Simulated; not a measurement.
# Ba2YO6Re, a composed functional: a self-consistent calculation at fixed positions

Program: an electronic-structure code (development build), plane waves with its own PAW datasets. The cell is strained, with displaced atoms. It was generated, and needn't be a real material.

## Input

Lengths are in Å, energies in eV and positions fractional. Keys for the starting density, mixing and convergence are left out.

```yaml
crystal:
  lattice:
    - [0.089536, 4.215101, 4.055045]
    - [4.190356, 0.008213, 4.136368]
    - [4.221684, 4.327753, -0.023116]
  atoms:
    - { symbol: Ba, position: [0.258827, 0.218944, 0.28022] }
    - { symbol: Ba, position: [0.708503, 0.724301, 0.792628] }
    - { symbol: "Y", position: [0.52726, 0.498341, 0.504403] }
    - { symbol: O, position: [0.798715, 0.216117, 0.28472] }
    - { symbol: O, position: [0.260724, 0.720724, 0.25459] }
    - { symbol: O, position: [0.247113, 0.695544, 0.818573] }
    - { symbol: O, position: [0.773857, 0.210798, 0.758838] }
    - { symbol: O, position: [0.22754, 0.28985, 0.771411] }
    - { symbol: O, position: [0.772201, 0.766615, 0.248159] }
    - { symbol: Re, position: [0.033149, 0.036917, 0.952314] }
kpoints:
  mp_grid: { grid: [4, 4, 4], shift: [0.5, 0.0, 0.5] }
magnetization:
  spin_polarized: false
scf:
  occupations: { method: fermi_dirac, width: 0.0989 }
  lower_state_search: "off"
hamiltonian:
  pseudopotentials: { kind: paw }
  xc: { exchange: r2scan, correlation: pbe }
basis:
  ecutwfc: 500
```

## Result

- Free energy: -30087.3963 eV per cell, -3008.7396 eV per atom (its zero depends on the PAW datasets)
- Energy extrapolated to zero smearing: -30087.3310 eV per cell
- Valence electrons: 82
- k-points at the start of the run: 32
- Spin: not polarised

Electrons near each atom are the smooth valence density's integral over a sphere (radii in Å: Ba 1.40, Y 1.40, O 0.95, Re 1.40). The spheres may overlap, only waves up to 11 Å⁻¹ are summed, and the values aren't ionic charges.

| Atom | Electrons |
|---|---|
| Ba 1 | 7.39 |
| Ba 2 | 7.40 |
| Y 3 | 9.48 |
| O 4 | 5.70 |
| O 5 | 5.67 |
| O 6 | 5.72 |
| O 7 | 5.77 |
| O 8 | 5.82 |
| O 9 | 5.71 |
| Re 10 | 13.81 |

Long-wave Fourier components of the smooth valence density, as its integral over the cell times exp(-iG·r), in electrons:

| h k l | d, Å | Re | Im |
|---|---|---|---|
| 0 0 1 | 4.885 | 5.51 | 2.78 |
| 1 1 1 | 4.851 | 3.73 | 0.23 |
| 0 1 0 | 4.840 | 2.26 | -2.41 |
| 1 0 0 | 4.715 | 5.11 | -1.41 |
| 1 0 1 | 4.265 | 16.2 | -2.95 |
| 0 1 1 | 4.160 | 16.7 | 1.01 |
| 1 1 0 | 4.106 | 16.6 | -4.19 |
| 1 1 2 | 3.022 | 11.6 | 0.57 |
| 0 1 -1 | 2.996 | 8.06 | 2.60 |
| 1 2 1 | 2.944 | 10.6 | 2.99 |
| 1 -1 0 | 2.936 | 11.2 | 6.86 |
| 2 1 1 | 2.921 | 8.82 | -3.90 |
| 1 0 -1 | 2.901 | 9.34 | -5.16 |
| 1 0 2 | 2.592 | 2.20 | 3.31 |

This state isn't known to be the ground state.
